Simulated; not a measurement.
# K4As4Te4, a composed functional: a self-consistent calculation at fixed positions

Program: an electronic-structure code (development build), plane waves with its own PAW datasets. The cell is a known structure type with other elements put in, then strained and with its atoms displaced. It was generated, and needn't be a real material.

## Input

Lengths are in Å, energies in eV and positions fractional. Keys for the starting density, mixing and convergence are left out.

```yaml
crystal:
  lattice:
    - [7.97145, -0.056838, -0.09194]
    - [-0.030452, 4.163529, -0.058659]
    - [-0.120623, -0.143643, 9.908753]
  atoms:
    - { symbol: K, position: [0.233079, 0.252046, 0.341707] }
    - { symbol: K, position: [0.272554, 0.73676, 0.846089] }
    - { symbol: K, position: [0.735771, 0.234225, 0.154536] }
    - { symbol: K, position: [0.772963, 0.761593, 0.657193] }
    - { symbol: As, position: [0.09382, 0.2528, 0.034352] }
    - { symbol: As, position: [0.40677, 0.753731, 0.541256] }
    - { symbol: As, position: [0.595119, 0.243922, 0.457251] }
    - { symbol: As, position: [0.904575, 0.738361, 0.959592] }
    - { symbol: Te, position: [0.090354, 0.251798, 0.642248] }
    - { symbol: Te, position: [0.407112, 0.754074, 0.148391] }
    - { symbol: Te, position: [0.593279, 0.25563, 0.846203] }
    - { symbol: Te, position: [0.909937, 0.743201, 0.350239] }
kpoints:
  mp_grid: { grid: [3, 4, 2], shift: [0.5, 0.0, 0.5] }
magnetization:
  spin_polarized: false
scf:
  occupations: { method: gaussian, width: 0.1229 }
  lower_state_search: "off"
hamiltonian:
  pseudopotentials: { kind: paw }
  xc: { exchange: r2scan, correlation: pbe }
basis:
  ecutwfc: 500
```

## Result

- Free energy: -53602.9332 eV per cell, -4466.9111 eV per atom (its zero depends on the PAW datasets)
- Energy extrapolated to zero smearing: -53602.8692 eV per cell
- Valence electrons: 160
- k-points at the start of the run: 12
- Spin: not polarised

Electrons near each atom are the smooth valence density's integral over a sphere (radii in Å: K 1.40, As 1.40, Te 1.40). The spheres may overlap, only waves up to 11 Å⁻¹ are summed, and the values aren't ionic charges.

| Atom | Electrons |
|---|---|
| K 1 | 7.98 |
| K 2 | 7.97 |
| K 3 | 7.97 |
| K 4 | 7.98 |
| As 5 | 13.79 |
| As 6 | 13.75 |
| As 7 | 13.75 |
| As 8 | 13.79 |
| Te 9 | 14.02 |
| Te 10 | 14.03 |
| Te 11 | 14.03 |
| Te 12 | 14.02 |

Long-wave Fourier components of the smooth valence density, as its integral over the cell times exp(-iG·r), in electrons:

| h k l | d, Å | Re | Im |
|---|---|---|---|
| 0 0 1 | 9.904 | -0.26 | 0.21 |
| 1 0 0 | 7.969 | 0.40 | 0.27 |
| 1 0 -1 | 6.283 | 13.8 | 0.18 |
| 1 0 1 | 6.137 | 12.9 | -0.17 |
| 0 0 2 | 4.952 | 18.8 | 0.45 |
| 1 0 -2 | 4.252 | 15.5 | -1.07 |
| 0 1 0 | 4.162 | -0.62 | -0.03 |
| 1 0 2 | 4.161 | -12.3 | -1.10 |
| 2 0 0 | 3.985 | 12.2 | 1.04 |
| 0 1 -1 | 3.877 | -6.38 | 1.56 |
| 0 1 1 | 3.798 | 3.27 | -0.38 |
| 2 0 -1 | 3.728 | -18.4 | 0.56 |
| 1 -1 0 | 3.712 | -2.01 | 1.05 |
| 1 1 0 | 3.667 | -1.49 | 0.49 |

This state isn't known to be the ground state.
